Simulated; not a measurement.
# CdMgC2O6, a composed functional: a self-consistent calculation at fixed positions

Program: an electronic-structure code (development build), plane waves with its own PAW datasets. The cell is a slab in vacuum. It was generated, and needn't be a real material.

## Input

Lengths are in Å, energies in eV and positions fractional. Keys for the starting density, mixing and convergence are left out.

```yaml
crystal:
  lattice:
    - [4.748474, 0.0, 0.0]
    - [-2.35645, 5.433268, 0.0]
    - [0.0, 0.0, 16.913483]
  atoms:
    - { symbol: Cd, position: [0.331699, 0.808977, 0.208703] }
    - { symbol: Mg, position: [0.654674, 0.418381, 0.09121] }
    - { symbol: C, position: [0.298543, 0.703204, 0.031528] }
    - { symbol: C, position: [0.992759, 0.136792, 0.150552] }
    - { symbol: O, position: [0.015929, 0.705741, 0.149681] }
    - { symbol: O, position: [0.834071, 0.799121, 0.045032] }
    - { symbol: O, position: [0.56687, 0.710301, 0.152086] }
    - { symbol: O, position: [0.286945, 0.136646, 0.028007] }
    - { symbol: O, position: [0.455168, 0.04272, 0.127567] }
    - { symbol: O, position: [0.742168, 0.147607, 0.026851] }
kpoints:
  mp_grid: { grid: [4, 4, 1], shift: [0.5, 0.5, 0.0] }
magnetization:
  spin_polarized: false
scf:
  occupations: { method: fermi_dirac, width: 0.1038 }
  lower_state_search: "off"
hamiltonian:
  pseudopotentials: { kind: paw }
  xc: { exchange: r2scan, correlation: pbe }
basis:
  ecutwfc: 500
```

## Result

- Free energy: -14069.0966 eV per cell, -1406.9097 eV per atom (its zero depends on the PAW datasets)
- Energy extrapolated to zero smearing: -14068.9233 eV per cell
- Valence electrons: 74
- k-points at the start of the run: 8
- Spin: not polarised

Electrons near each atom are the smooth valence density's integral over a sphere (radii in Å: Cd 1.40, Mg 1.40, C 1.06, O 0.95). The spheres may overlap, only waves up to 11 Å⁻¹ are summed, and the values aren't ionic charges.

| Atom | Electrons |
|---|---|
| Cd 1 | 20.34 |
| Mg 2 | 9.23 |
| C 3 | 2.71 |
| C 4 | 2.81 |
| O 5 | 5.73 |
| O 6 | 5.27 |
| O 7 | 5.67 |
| O 8 | 5.25 |
| O 9 | 5.55 |
| O 10 | 5.27 |

Long-wave Fourier components of the smooth valence density, as its integral over the cell times exp(-iG·r), in electrons:

| h k l | d, Å | Re | Im |
|---|---|---|---|
| 0 0 1 | 16.913 | 48.1 | -45.8 |
| 0 0 2 | 8.457 | 1.74 | -46.5 |
| 0 0 3 | 5.638 | -15.6 | -15.4 |
| 0 1 0 | 5.433 | 10.9 | 18.3 |
| 0 1 1 | 5.173 | 25.3 | -2.58 |
| 0 1 -1 | 5.173 | -13.3 | 10.3 |
| 0 1 2 | 4.571 | 10.0 | -21.9 |
| 0 1 -2 | 4.571 | -12.3 | -15.0 |
| 1 0 0 | 4.356 | -13.8 | -4.99 |
| 1 -1 0 | 4.346 | -15.0 | -7.84 |
| 0 0 4 | 4.228 | -0.86 | 3.19 |
| 1 0 1 | 4.219 | -15.6 | 14.5 |
| 1 0 -1 | 4.219 | 1.70 | -6.76 |
| 1 -1 1 | 4.209 | -6.51 | 6.68 |

This state isn't known to be the ground state.
